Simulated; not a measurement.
# CdCrF5, r2SCAN: a self-consistent calculation at fixed positions

Program: an electronic-structure code (development build), plane waves with its own PAW datasets. The cell is a crystal's, with a point defect. It was generated, and needn't be a real material.

## Input

Lengths are in Å, energies in eV and positions fractional. Keys for the starting density, mixing and convergence are left out.

```yaml
crystal:
  lattice:
    - [2.546674, 4.417334, -0.016229]
    - [-2.535582, 4.41093, -0.021097]
    - [0.000746, -2.962426, 4.699529]
  atoms:
    - { symbol: Cd, position: [0.500985, 0.498273, 0.512657] }
    - { symbol: Cr, position: [0.988544, 0.99709, 0.982004] }
    - { symbol: F, position: [0.943805, 0.203687, 0.776863] }
    - { symbol: F, position: [0.622541, 0.921686, 0.7763] }
    - { symbol: F, position: [0.776314, 0.379215, 0.223722] }
    - { symbol: F, position: [0.077643, 0.782453, 0.222878] }
    - { symbol: F, position: [0.369865, 0.069811, 0.236366] }
kpoints:
  mp_grid: { grid: [4, 4, 4], shift: [0.0, 0.0, 0.0] }
magnetization:
  spin_polarized: false
scf:
  occupations: { method: cold, width: 0.0707 }
  lower_state_search: "off"
hamiltonian:
  pseudopotentials: { kind: paw }
  xc: r2scan
basis:
  ecutwfc: 500
```

## Result

- Free energy: -15699.9742 eV per cell, -2242.8535 eV per atom (its zero depends on the PAW datasets)
- Energy extrapolated to zero smearing: -15699.9709 eV per cell
- Valence electrons: 69
- k-points at the start of the run: 36
- Spin: not polarised

Electrons near each atom are the smooth valence density's integral over a sphere (radii in Å: Cd 1.40, Cr 1.40, F 0.96). The spheres may overlap, only waves up to 11 Å⁻¹ are summed, and the values aren't ionic charges.

| Atom | Electrons |
|---|---|
| Cd 1 | 18.50 |
| Cr 2 | 14.71 |
| F 3 | 6.77 |
| F 4 | 6.77 |
| F 5 | 6.72 |
| F 6 | 6.74 |
| F 7 | 6.73 |

Long-wave Fourier components of the smooth valence density, as the integral over the cell of the density times exp(-iG·r), in electrons:

| h k l | d, Å | Re | Im |
|---|---|---|---|
| 0 0 1 | 4.687 | -0.32 | -4.03 |
| 1 1 -1 | 4.222 | -5.13 | 1.48 |
| 1 0 0 | 4.204 | -1.41 | 6.13 |
| 0 1 0 | 4.192 | 4.76 | -3.90 |
| 1 0 -1 | 3.740 | 33.8 | 2.74 |
| 0 1 -1 | 3.740 | 24.3 | -4.69 |
| 1 1 0 | 3.724 | 24.7 | -4.84 |
| 1 1 -2 | 2.761 | 21.4 | 7.61 |
| 1 0 1 | 2.745 | 15.4 | 0.79 |
| 0 1 1 | 2.739 | 23.9 | 3.95 |
| 2 1 -1 | 2.549 | 7.57 | 5.54 |
| 1 2 -1 | 2.544 | 7.02 | -4.04 |
| 1 -1 0 | 2.541 | 11.5 | -2.54 |
| 0 1 -2 | 2.376 | -11.5 | -2.57 |

This state isn't known to be the ground state. Spin polarisation was switched off, and a magnetic state may lie much lower.
